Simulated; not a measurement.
# GeFe2As2, PBE: a self-consistent calculation at fixed positions

Program: an electronic-structure code (development build), plane waves with its own PAW datasets. The cell is a known structure type with other elements put in, at an estimated volume. It was generated, and needn't be a real material.

## Input

Lengths are in Å, energies in eV and positions fractional. Keys for the starting density, mixing and convergence are left out.

```yaml
crystal:
  lattice:
    - [-2.640889, 2.622401, 0.0]
    - [0.0, 2.622401, 6.096357]
    - [2.640889, 2.622401, 0.0]
  atoms:
    - { symbol: Ge, position: [0.0, 0.0, 0.0] }
    - { symbol: Fe, position: [0.75, 0.5, 0.25] }
    - { symbol: Fe, position: [0.25, 0.5, 0.75] }
    - { symbol: As, position: [0.64583, 0.70834, 0.64583] }
    - { symbol: As, position: [0.35417, 0.29166, 0.35417] }
kpoints:
  mp_grid: { grid: [5, 3, 5], shift: [0.0, 0.5, 0.0] }
magnetization:
  spin_polarized: false
scf:
  occupations: { method: fermi_dirac }
  lower_state_search: "off"
hamiltonian:
  pseudopotentials: { kind: paw }
  xc: pbe
basis:
  ecutwfc: 420
```

## Result

- Free energy: -22966.9998 eV per cell, -4593.4000 eV per atom (its zero depends on the PAW datasets)
- Energy extrapolated to zero smearing: -22966.9035 eV per cell
- Valence electrons: 76
- k-points at the start of the run: 24
- Spin: not polarised

Electrons near each atom are the smooth valence density's integral over a sphere (radii in Å: Ge 1.40, Fe 1.40, As 1.40). The spheres may overlap, only waves up to 11 Å⁻¹ are summed, and the values aren't ionic charges.

| Atom | Electrons |
|---|---|
| Ge 1 | 12.35 |
| Fe 2 | 16.40 |
| Fe 3 | 16.40 |
| As 4 | 14.59 |
| As 5 | 14.59 |

Long-wave Fourier components of the smooth valence density, as its integral over the cell times exp(-iG·r), in electrons:

| h k l | d, Å | Re | Im |
|---|---|---|---|
| 0 1 0 | 6.096 | -23.8 | 0.00 |
| 0 0 1 | 3.559 | -3.13 | 0.00 |
| 0 1 1 | 3.559 | -3.13 | 0.00 |
| 1 0 0 | 3.559 | -3.13 | 0.00 |
| 1 1 0 | 3.559 | -3.13 | 0.00 |
| 0 2 0 | 3.048 | 15.3 | 0.00 |
| 0 1 -1 | 2.745 | 26.5 | 0.00 |
| 0 2 1 | 2.745 | 26.5 | 0.00 |
| 1 2 0 | 2.745 | 26.5 | 0.00 |
| 1 -1 0 | 2.745 | 26.5 | 0.00 |
| 1 0 -1 | 2.641 | 6.01 | 0.00 |
| 1 1 1 | 2.622 | 5.98 | 0.00 |
| 1 1 -1 | 2.423 | 23.8 | 0.00 |
| 1 -1 -1 | 2.423 | 23.8 | 0.00 |

This state isn't known to be the ground state.
